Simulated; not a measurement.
# GeLuAu, a composed functional: a self-consistent calculation at fixed positions

Program: an electronic-structure code (development build), plane waves with its own PAW datasets. The cell is a known structure type with other elements put in, at an estimated volume. It was generated, and needn't be a real material.

## Input

Lengths are in Å, energies in eV and positions fractional. Keys for the starting density, mixing and convergence are left out.

```yaml
crystal:
  lattice:
    - [0.0, 3.167291, 3.167291]
    - [3.167291, 0.0, 3.167291]
    - [3.167291, 3.167291, 0.0]
  atoms:
    - { symbol: Ge, position: [0.0, 0.0, 0.0] }
    - { symbol: Lu, position: [0.5, 0.5, 0.5] }
    - { symbol: Au, position: [0.25, 0.25, 0.25] }
kpoints:
  mp_grid: { grid: [3, 3, 3], shift: [0, 0, 0] }
magnetization:
  spin_polarized: false
scf:
  occupations: { method: cold, width: 0.0349 }
hamiltonian:
  pseudopotentials: { kind: paw }
  xc: { exchange: pbesol, correlation: pbesol, exx: { coeff: 0.137 } }
basis:
  ecutwfc: 420
```

## Result

The hybrid ran on the mesh above. Its free energy and density were then corrected to a 5×5×5 mesh, by adding the change that a PBEsol run showed between the two meshes.

- Free energy: -31920.0473 eV per cell, -10640.0158 eV per atom (its zero depends on the PAW datasets)
- Valence electrons: 58
- k-points at the start of the run: 4
- Spin: not polarised

Electrons near each atom are the smooth valence density's integral over a sphere (radii in Å: Ge 1.40, Lu 1.40, Au 1.40). The spheres may overlap, only waves up to 11 Å⁻¹ are summed, and the values aren't ionic charges.

| Atom | Electrons |
|---|---|
| Ge 1 | 12.93 |
| Lu 2 | 23.08 |
| Au 3 | 18.16 |

Long-wave Fourier components of the smooth valence density, as the integral over the cell of the density times exp(-iG·r), in electrons:

| h k l | d, Å | Re | Im |
|---|---|---|---|
| 0 0 1 | 3.657 | -8.30 | -13.6 |
| 0 1 0 | 3.657 | -8.30 | -13.6 |
| 1 0 0 | 3.657 | -8.30 | -13.6 |
| 1 1 1 | 3.657 | -8.30 | 13.6 |
| 0 1 1 | 3.167 | 15.4 | 0.00 |
| 1 0 1 | 3.167 | 15.4 | 0.00 |
| 1 1 0 | 3.167 | 15.4 | 0.00 |
| 0 1 -1 | 2.240 | 30.2 | 0.00 |
| 1 0 -1 | 2.240 | 30.2 | 0.00 |
| 1 1 2 | 2.240 | 30.2 | 0.00 |
| 1 2 1 | 2.240 | 30.2 | 0.00 |
| 1 -1 0 | 2.240 | 30.2 | 0.00 |
| 2 1 1 | 2.240 | 30.2 | 0.00 |
| 0 1 2 | 1.910 | -4.98 | 6.34 |

This state isn't known to be the ground state.
